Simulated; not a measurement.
# B4Au4, a composed functional: a self-consistent calculation at fixed positions

Program: an electronic-structure code (development build), plane waves with its own PAW datasets. The cell is a known structure type with other elements put in, at an estimated volume. It was generated, and needn't be a real material.

## Input

Lengths are in Å, energies in eV and positions fractional. Keys for the starting density, mixing and convergence are left out.

```yaml
crystal:
  lattice:
    - [6.282344, 0.0, 0.0]
    - [0.0, 3.718354, 0.0]
    - [0.0, 0.0, 4.820762]
  atoms:
    - { symbol: B, position: [0.18376, 0.25, 0.63762] }
    - { symbol: B, position: [0.31624, 0.75, 0.13762] }
    - { symbol: B, position: [0.68376, 0.25, 0.86238] }
    - { symbol: B, position: [0.81624, 0.75, 0.36238] }
    - { symbol: Au, position: [0.03735, 0.25, 0.13383] }
    - { symbol: Au, position: [0.46265, 0.75, 0.63383] }
    - { symbol: Au, position: [0.53735, 0.25, 0.36617] }
    - { symbol: Au, position: [0.96265, 0.75, 0.86617] }
kpoints:
  mp_grid: { grid: [2, 3, 2], shift: [0, 0, 0] }
magnetization:
  spin_polarized: false
scf:
  occupations: { method: fermi_dirac }
hamiltonian:
  pseudopotentials: { kind: paw }
  xc:
    exchange: pbe
    correlation: pbe
    exx: { coeff: 0.354, omega: 0.32 }
basis:
  ecutwfc: 420
```

## Result

The hybrid ran on the mesh above. Its free energy and density were then corrected to a 3×5×4 mesh, by adding the change that a PBE run showed between the two meshes.

- Free energy: -53221.1885 eV per cell, -6652.6486 eV per atom (its zero depends on the PAW datasets)
- Valence electrons: 88
- k-points at the start of the run: 8
- Spin: not polarised

Electrons near each atom are the smooth valence density's integral over a sphere (radii in Å: B 1.15, Au 1.40). The spheres may overlap, only waves up to 11 Å⁻¹ are summed, and the values aren't ionic charges.

| Atom | Electrons |
|---|---|
| B 1 | 2.21 |
| B 2 | 2.21 |
| B 3 | 2.21 |
| B 4 | 2.21 |
| Au 5 | 18.35 |
| Au 6 | 18.35 |
| Au 7 | 18.35 |
| Au 8 | 18.35 |

Long-wave Fourier components of the smooth valence density, as its integral over the cell times exp(-iG·r), in electrons:

| h k l | d, Å | Re | Im |
|---|---|---|---|
| 1 0 1 | 3.825 | 34.2 | 0.00 |
| 1 0 -1 | 3.825 | 34.2 | 0.00 |
| 2 0 0 | 3.141 | 39.8 | 0.00 |
| 0 1 1 | 2.944 | -30.7 | 0.00 |
| 0 1 -1 | 2.944 | 30.7 | 0.00 |
| 1 1 1 | 2.666 | -4.28 | 0.00 |
| 1 1 -1 | 2.666 | -4.28 | 0.00 |
| 1 -1 1 | 2.666 | 4.28 | 0.00 |
| 1 -1 -1 | 2.666 | 4.28 | 0.00 |
| 2 0 1 | 2.632 | -11.9 | 0.00 |
| 2 0 -1 | 2.632 | 11.9 | 0.00 |
| 0 0 2 | 2.410 | -4.39 | 0.00 |
| 2 1 0 | 2.400 | -18.7 | 0.00 |
| 2 -1 0 | 2.400 | 18.7 | 0.00 |

This state isn't known to be the ground state.
